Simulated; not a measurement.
# TbAs, a composed functional: a self-consistent calculation at fixed positions

Program: an electronic-structure code (development build), plane waves with its own PAW datasets. The cell is disordered. It was generated, and needn't be a real material.

## Input

Lengths are in Å, energies in eV and positions fractional. Keys for the starting density, mixing and convergence are left out.

```yaml
crystal:
  lattice:
    - [4.162102, 0.131222, -0.171603]
    - [-0.825066, 3.763051, -0.377761]
    - [-0.024044, -0.09068, 3.149091]
  atoms:
    - { symbol: Tb, position: [0.423295, 0.98691, 0.861746] }
    - { symbol: As, position: [0.970115, 0.360325, 0.466929] }
kpoints:
  mp_grid: { grid: [5, 5, 6], shift: [0.0, 0.0, 0.5] }
magnetization:
  spin_polarized: false
scf:
  occupations: { method: fermi_dirac, width: 0.0356 }
  lower_state_search: "off"
hamiltonian:
  pseudopotentials: { kind: paw }
  xc: { exchange: b88, correlation: pbe }
basis:
  ecutwfc: 420
```

## Result

- Free energy: -14837.1348 eV per cell, -7418.5674 eV per atom (its zero depends on the PAW datasets)
- Energy extrapolated to zero smearing: -14837.0932 eV per cell
- Valence electrons: 34
- k-points at the start of the run: 75
- Spin: not polarised

Electrons near each atom are the smooth valence density's integral over a sphere (radii in Å: Tb 1.40, As 1.40). The spheres may overlap, only waves up to 11 Å⁻¹ are summed, and the values aren't ionic charges.

| Atom | Electrons |
|---|---|
| Tb 1 | 16.95 |
| As 2 | 14.09 |

Long-wave Fourier components of the smooth valence density, as its integral over the cell times exp(-iG·r), in electrons:

| h k l | d, Å | Re | Im |
|---|---|---|---|
| 1 0 0 | 4.090 | -0.75 | -4.33 |
| 0 1 0 | 3.774 | 6.18 | -7.80 |
| 0 0 1 | 3.118 | -2.50 | 7.02 |
| 1 -1 0 | 3.073 | -18.9 | 1.85 |
| 0 1 -1 | 2.581 | 14.4 | -1.66 |
| 1 0 -1 | 2.572 | -18.5 | 4.05 |
| 1 1 0 | 2.547 | -12.9 | -13.1 |
| 1 0 1 | 2.396 | -9.84 | -12.6 |
| 0 1 1 | 2.259 | 8.97 | 14.4 |
| 1 -1 1 | 2.251 | 4.35 | -12.3 |
| 1 -1 -1 | 2.131 | -2.77 | -2.07 |
| 1 1 -1 | 2.120 | -3.11 | 8.19 |
| 2 0 0 | 2.045 | 11.2 | 9.19 |
| 2 -1 0 | 1.957 | -1.21 | 9.13 |

This state isn't known to be the ground state.
